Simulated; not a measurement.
# F6KVCs2, LDA: a self-consistent calculation at fixed positions

Program: an electronic-structure code (development build), plane waves with its own PAW datasets. The cell is a slab in vacuum. It was generated, and needn't be a real material.

## Input

Lengths are in Å, energies in eV and positions fractional. Keys for the starting density, mixing and convergence are left out.

```yaml
crystal:
  lattice:
    - [6.403594, 0.0, 0.0]
    - [-3.208394, -5.501213, 0.0]
    - [0.0, 0.0, 20.91344598]
  atoms:
    - { symbol: F, position: [0.129856, 0.264214, 0.40908] }
    - { symbol: F, position: [0.026489, 0.988028, 0.52433427] }
    - { symbol: F, position: [0.577154, 0.973285, 0.51704511] }
    - { symbol: F, position: [0.706084, 0.271216, 0.41332313] }
    - { symbol: F, position: [0.02535, 0.415396, 0.51710024] }
    - { symbol: F, position: [0.724733, 0.856369, 0.41313015] }
    - { symbol: K, position: [0.200238, 0.771635, 0.59356292] }
    - { symbol: V, position: [0.877731, 0.118936, 0.46404768] }
    - { symbol: Cs, position: [0.540673, 0.441153, 0.52902585] }
    - { symbol: Cs, position: [0.215553, 0.814185, 0.40643708] }
kpoints:
  mp_grid: { grid: [3, 3, 1], shift: [0.5, 0.5, 0.0] }
magnetization:
  spin_polarized: false
scf:
  occupations: { method: fermi_dirac }
  lower_state_search: "off"
hamiltonian:
  pseudopotentials: { kind: paw }
  xc: lda
efield:
  axis: 3
  dipole_correction: true
basis:
  ecutwfc: 420
```

## Result

- Free energy: -20138.3404 eV per cell, -2013.8340 eV per atom (its zero depends on the PAW datasets)
- Energy extrapolated to zero smearing: -20138.1446 eV per cell
- Valence electrons: 82
- k-points at the start of the run: 5
- Spin: not polarised

Electrons near each atom are the smooth valence density's integral over a sphere (radii in Å: F 0.96, K 1.40, V 1.40, Cs 1.40). The spheres may overlap, only waves up to 11 Å⁻¹ are summed, and the values aren't ionic charges.

| Atom | Electrons |
|---|---|
| F 1 | 6.69 |
| F 2 | 6.67 |
| F 3 | 6.67 |
| F 4 | 6.63 |
| F 5 | 6.68 |
| F 6 | 6.69 |
| K 7 | 7.83 |
| V 8 | 13.20 |
| Cs 9 | 6.66 |
| Cs 10 | 6.67 |

Long-wave Fourier components of the smooth valence density, as its integral over the cell times exp(-iG·r), in electrons:

| h k l | d, Å | Re | Im |
|---|---|---|---|
| 0 0 1 | 20.913 | -74.4 | -9.78 |
| 0 0 2 | 10.457 | 54.4 | 15.9 |
| 0 0 3 | 6.971 | -29.5 | -16.0 |
| 1 -1 0 | 5.537 | -7.08 | 14.4 |
| 1 0 0 | 5.532 | 14.3 | 5.40 |
| 0 1 0 | 5.501 | 15.7 | -6.67 |
| 1 -1 1 | 5.353 | 11.6 | -15.8 |
| 1 -1 -1 | 5.353 | -0.24 | -12.4 |
| 1 0 1 | 5.348 | -7.23 | -8.37 |
| 1 0 -1 | 5.348 | -19.1 | -4.02 |
| 0 1 1 | 5.320 | -20.7 | 3.51 |
| 0 1 -1 | 5.320 | -8.32 | 11.1 |
| 0 0 4 | 5.228 | 7.44 | 10.0 |
| 1 -1 2 | 4.894 | -12.8 | 16.0 |

This state isn't known to be the ground state.
